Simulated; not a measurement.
# SbP, a composed functional: a self-consistent calculation at fixed positions

Program: an electronic-structure code (development build), plane waves with its own PAW datasets. The cell is a known structure type with other elements put in, then strained and with its atoms displaced. It was generated, and needn't be a real material.

## Input

Lengths are in Å, energies in eV and positions fractional. Keys for the starting density, mixing and convergence are left out.

```yaml
crystal:
  lattice:
    - [0.061725, 3.027014, 2.998287]
    - [3.001752, 0.06558, 2.994431]
    - [3.004027, 3.025433, 0.063305]
  atoms:
    - { symbol: Sb, position: [0.995922, 0.973133, 0.991403] }
    - { symbol: P, position: [0.257375, 0.190948, 0.27506] }
kpoints:
  mp_grid: { grid: [3, 3, 3], shift: [0, 0, 0] }
magnetization:
  spin_polarized: false
scf:
  occupations: { method: fermi_dirac, width: 0.0125 }
hamiltonian:
  pseudopotentials: { kind: paw }
  xc: { preset: r2scan0, exx: 0.233 }
basis:
  ecutwfc: 500
```

## Result

The hybrid ran on the mesh above. Its free energy and density were then corrected to a 5×5×5 mesh, by adding the change that an r2SCAN run showed between the two meshes.

- Free energy: -7256.4824 eV per cell, -3628.2412 eV per atom (its zero depends on the PAW datasets)
- Valence electrons: 20
- k-points at the start of the run: 14
- Spin: not polarised

Electrons near each atom are the smooth valence density's integral over a sphere (radii in Å: Sb 1.40, P 1.39). The spheres may overlap, only waves up to 11 Å⁻¹ are summed, and the values aren't ionic charges.

| Atom | Electrons |
|---|---|
| Sb 1 | 13.14 |
| P 2 | 4.56 |

Long-wave Fourier components of the smooth valence density, as its integral over the cell times exp(-iG·r), in electrons:

| h k l | d, Å | Re | Im |
|---|---|---|---|
| 1 1 1 | 3.510 | 9.22 | 4.76 |
| 1 0 0 | 3.415 | 9.58 | -1.98 |
| 0 0 1 | 3.412 | 9.33 | -1.70 |
| 0 1 0 | 3.409 | 10.4 | -0.48 |
| 1 0 1 | 2.992 | 7.10 | 1.08 |
| 0 1 1 | 2.971 | 6.88 | 1.56 |
| 1 1 0 | 2.964 | 6.98 | 1.15 |
| 1 1 2 | 2.131 | 6.52 | 1.87 |
| 2 1 1 | 2.130 | 6.64 | 1.76 |
| 1 2 1 | 2.119 | 6.13 | 2.77 |
| 1 -1 0 | 2.086 | 6.48 | -1.06 |
| 0 1 -1 | 2.083 | 6.52 | 0.95 |
| 1 0 -1 | 2.078 | 6.56 | -0.13 |
| 2 1 2 | 1.827 | 4.92 | 1.62 |

This state isn't known to be the ground state.
